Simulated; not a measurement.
# K2NaAlF6, r2SCAN: a self-consistent calculation at fixed positions

Program: an electronic-structure code (development build), plane waves with its own PAW datasets. The cell is disordered. It was generated, and needn't be a real material.

## Input

Lengths are in Å, energies in eV and positions fractional. Keys for the starting density, mixing and convergence are left out.

```yaml
crystal:
  lattice:
    - [5.994288, 0.449915, 0.417165]
    - [-0.7006, 4.874143, 0.311397]
    - [-0.551728, 0.090881, 4.821754]
  atoms:
    - { symbol: K, position: [0.132191, 0.608827, 0.925142] }
    - { symbol: K, position: [0.58591, 0.597749, 0.367585] }
    - { symbol: Na, position: [0.20238, 0.138553, 0.534917] }
    - { symbol: Al, position: [0.516997, 0.280991, 0.890533] }
    - { symbol: F, position: [0.9479, 0.051231, 0.19937] }
    - { symbol: F, position: [0.94046, 0.392462, 0.340294] }
    - { symbol: F, position: [0.687415, 0.088073, 0.20987] }
    - { symbol: F, position: [0.61146, 0.808244, 0.821725] }
    - { symbol: F, position: [0.422615, 0.037281, 0.209447] }
    - { symbol: F, position: [0.832584, 0.246205, 0.968177] }
kpoints:
  mp_grid: { grid: [3, 4, 4], shift: [0.0, 0.5, 0.5] }
magnetization:
  spin_polarized: false
scf:
  occupations: { method: methfessel_paxton, width: 0.1924 }
  lower_state_search: "off"
hamiltonian:
  pseudopotentials: { kind: paw }
  xc: r2scan
basis:
  ecutwfc: 500
```

## Result

- Free energy: -9962.4069 eV per cell, -996.2407 eV per atom (its zero depends on the PAW datasets)
- Energy extrapolated to zero smearing: -9962.4068 eV per cell
- Valence electrons: 72
- k-points at the start of the run: 24
- Spin: not polarised

Electrons near each atom are the smooth valence density's integral over a sphere (radii in Å: K 1.40, Na 1.40, Al 1.40, F 0.96). The spheres may overlap, only waves up to 11 Å⁻¹ are summed, and the values aren't ionic charges.

| Atom | Electrons |
|---|---|
| K 1 | 7.90 |
| K 2 | 7.96 |
| Na 3 | 8.48 |
| Al 4 | 2.39 |
| F 5 | 6.77 |
| F 6 | 6.78 |
| F 7 | 6.82 |
| F 8 | 6.69 |
| F 9 | 6.79 |
| F 10 | 6.91 |

Long-wave Fourier components of the smooth valence density, as the integral over the cell of the density times exp(-iG·r), in electrons:

| h k l | d, Å | Re | Im |
|---|---|---|---|
| 1 0 0 | 6.010 | 1.57 | 8.51 |
| 0 1 0 | 4.902 | 8.60 | -10.3 |
| 0 0 1 | 4.828 | 5.76 | -15.9 |
| 1 -1 0 | 3.914 | -6.68 | 11.5 |
| 1 0 -1 | 3.834 | -5.45 | 8.71 |
| 1 0 1 | 3.697 | 9.27 | 6.31 |
| 1 1 0 | 3.693 | -3.82 | -11.5 |
| 0 1 1 | 3.615 | -7.72 | -4.55 |
| 0 1 -1 | 3.287 | 12.6 | 10.1 |
| 1 -1 -1 | 3.201 | -15.5 | 3.06 |
| 2 0 0 | 3.005 | 2.82 | -6.03 |
| 1 1 1 | 3.005 | 4.43 | 9.05 |
| 1 -1 1 | 2.902 | -15.7 | 12.2 |
| 1 1 -1 | 2.866 | 8.52 | 16.8 |

This state isn't known to be the ground state.
